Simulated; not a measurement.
# Pr2Rb2O4, PBE +U: a self-consistent calculation at fixed positions

Program: an electronic-structure code (development build), plane waves with its own PAW datasets. The cell is a known structure type with other elements put in, at an estimated volume. It was generated, and needn't be a real material.

## Input

Lengths are in Å, energies in eV and positions fractional. Keys for the starting density, mixing and convergence are left out.

```yaml
crystal:
  lattice:
    - [3.751691, 0.0, 0.0]
    - [-1.875845, 3.249061, 0.0]
    - [0.0, -4.332074, 13.137782]
  atoms:
    - { symbol: Pr, position: [0.5, 0.0, 0.25], spin: 2.0 }
    - { symbol: Pr, position: [0.5, 0.0, 0.75], spin: 2.0 }
    - { symbol: Rb, position: [0.0, 0.0, 0.0] }
    - { symbol: Rb, position: [0.0, 0.0, 0.5] }
    - { symbol: O, position: [0.22, 0.44, 0.33] }
    - { symbol: O, position: [0.22, 0.44, 0.83] }
    - { symbol: O, position: [0.78, 0.56, 0.17] }
    - { symbol: O, position: [0.78, 0.56, 0.67] }
kpoints:
  mp_grid: { grid: [6, 6, 2], shift: [0.0, 0.0, 0.5] }
magnetization:
  spin_polarized: true
scf:
  occupations: { method: fermi_dirac }
hamiltonian:
  pseudopotentials: { kind: paw }
  xc: pbe
  hubbard:
    projectors: all-electron-ortho-atomic
    sites: [{ species: Pr, l: f, u_eff: 6.35 }]
    double_counting: amf
basis:
  ecutwfc: 420
```

## Result

- Free energy: -22693.2127 eV per cell, -2836.6516 eV per atom (its zero depends on the PAW datasets)
- Energy extrapolated to zero smearing: -22693.2127 eV per cell
- Valence electrons: 68
- k-points at the start of the run: 21
- Spin: collinear, with every site's spin moment under 0.01 μB

Electrons near each atom are the smooth valence density's integral over a sphere (radii in Å: Pr 1.40, Rb 1.40, O 0.95). The spheres may overlap, only waves up to 11 Å⁻¹ are summed, and the values aren't ionic charges.

| Atom | Electrons |
|---|---|
| Pr 1 | 10.51 |
| Pr 2 | 10.51 |
| Rb 3 | 7.48 |
| Rb 4 | 7.48 |
| O 5 | 5.63 |
| O 6 | 5.63 |
| O 7 | 5.63 |
| O 8 | 5.63 |

Long-wave Fourier components of the smooth valence density, as its integral over the cell times exp(-iG·r), in electrons:

| h k l | d, Å | Re | Im |
|---|---|---|---|
| 0 0 2 | 6.569 | -19.0 | 0.00 |
| 0 0 4 | 3.284 | 13.6 | 0.00 |
| 0 1 -2 | 3.206 | 0.34 | 0.00 |
| 1 0 0 | 3.206 | 0.35 | 0.00 |
| 1 -1 0 | 3.206 | 0.35 | 0.00 |
| 0 1 0 | 3.086 | 3.02 | 0.00 |
| 1 0 -2 | 3.086 | 2.97 | 0.00 |
| 1 -1 2 | 3.086 | 2.97 | 0.00 |
| 0 1 -4 | 2.712 | 29.6 | 0.00 |
| 1 0 2 | 2.712 | 29.6 | 0.00 |
| 1 -1 -2 | 2.712 | 29.6 | 0.00 |
| 1 0 -4 | 2.507 | 10.5 | 0.00 |
| 0 1 2 | 2.507 | 10.4 | 0.00 |
| 1 -1 4 | 2.507 | 10.5 | 0.00 |

This state isn't known to be the ground state. An open f shell has many self-consistent states, and a run often ends in a higher one.
